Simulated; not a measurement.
# Li4In4S8, BLYP: a self-consistent calculation at fixed positions

Program: an electronic-structure code (development build), plane waves with its own PAW datasets. The cell is disordered. It was generated, and needn't be a real material.

## Input

Lengths are in Å, energies in eV and positions fractional. Keys for the starting density, mixing and convergence are left out.

```yaml
crystal:
  lattice:
    - [6.955545, -0.989152, -0.403331]
    - [0.144956, 7.3927, 0.233038]
    - [0.437839, -0.362378, 7.26872]
  atoms:
    - { symbol: Li, position: [0.237971, 0.862833, 0.966811] }
    - { symbol: Li, position: [0.303801, 0.134707, 0.67913] }
    - { symbol: Li, position: [0.659032, 0.385978, 0.224022] }
    - { symbol: Li, position: [0.251963, 0.228661, 0.151982] }
    - { symbol: In, position: [0.430875, 0.4918, 0.857746] }
    - { symbol: In, position: [0.191381, 0.774341, 0.52059] }
    - { symbol: In, position: [0.703034, 0.107959, 0.526643] }
    - { symbol: In, position: [0.010393, 0.40562, 0.685859] }
    - { symbol: S, position: [0.774851, 0.67183, 0.543593] }
    - { symbol: S, position: [0.941679, 0.044944, 0.842583] }
    - { symbol: S, position: [0.417149, 0.664498, 0.210355] }
    - { symbol: S, position: [0.637286, 0.972987, 0.158829] }
    - { symbol: S, position: [0.042887, 0.537285, 0.228424] }
    - { symbol: S, position: [0.863505, 0.653759, 0.943257] }
    - { symbol: S, position: [0.36146, 0.438445, 0.469223] }
    - { symbol: S, position: [0.606297, 0.853077, 0.814586] }
kpoints:
  mp_grid: { grid: [3, 3, 3], shift: [0.5, 0.5, 0.0] }
magnetization:
  spin_polarized: false
scf:
  occupations: { method: fermi_dirac, width: 0.1188 }
  lower_state_search: "off"
hamiltonian:
  pseudopotentials: { kind: paw }
  xc: blyp
basis:
  ecutwfc: 420
```

## Result

- Free energy: -30529.1982 eV per cell, -1908.0749 eV per atom (its zero depends on the PAW datasets)
- Energy extrapolated to zero smearing: -30529.0410 eV per cell
- Valence electrons: 112
- k-points at the start of the run: 14
- Spin: not polarised

Electrons near each atom are the smooth valence density's integral over a sphere (radii in Å: Li 1.40, In 1.40, S 1.32). The spheres may overlap, only waves up to 11 Å⁻¹ are summed, and the values aren't ionic charges.

| Atom | Electrons |
|---|---|
| Li 1 | 2.42 |
| Li 2 | 2.51 |
| Li 3 | 2.38 |
| Li 4 | 2.30 |
| In 5 | 11.37 |
| In 6 | 11.35 |
| In 7 | 11.32 |
| In 8 | 11.34 |
| S 9 | 5.06 |
| S 10 | 5.13 |
| S 11 | 5.13 |
| S 12 | 5.05 |
| S 13 | 5.09 |
| S 14 | 5.04 |
| S 15 | 5.21 |
| S 16 | 5.12 |

Long-wave Fourier components of the smooth valence density, as the integral over the cell of the density times exp(-iG·r), in electrons:

| h k l | d, Å | Re | Im |
|---|---|---|---|
| 0 1 0 | 7.341 | -13.4 | 9.18 |
| 0 0 1 | 7.290 | -12.4 | 18.1 |
| 1 0 0 | 6.984 | -1.39 | -0.47 |
| 1 -1 0 | 5.402 | -9.17 | 15.9 |
| 0 1 -1 | 5.215 | -7.46 | 5.48 |
| 0 1 1 | 5.131 | 0.58 | -0.32 |
| 1 0 1 | 5.061 | -7.54 | 7.37 |
| 1 0 -1 | 5.025 | -5.23 | -6.38 |
| 1 1 0 | 4.775 | 3.23 | 13.3 |
| 1 -1 1 | 4.377 | 13.3 | 6.98 |
| 1 -1 -1 | 4.304 | 23.5 | -4.86 |
| 1 1 -1 | 4.005 | -7.32 | -7.17 |
| 1 1 1 | 3.984 | -1.07 | -8.81 |
| 0 2 0 | 3.670 | 9.31 | -0.96 |

This state isn't known to be the ground state.
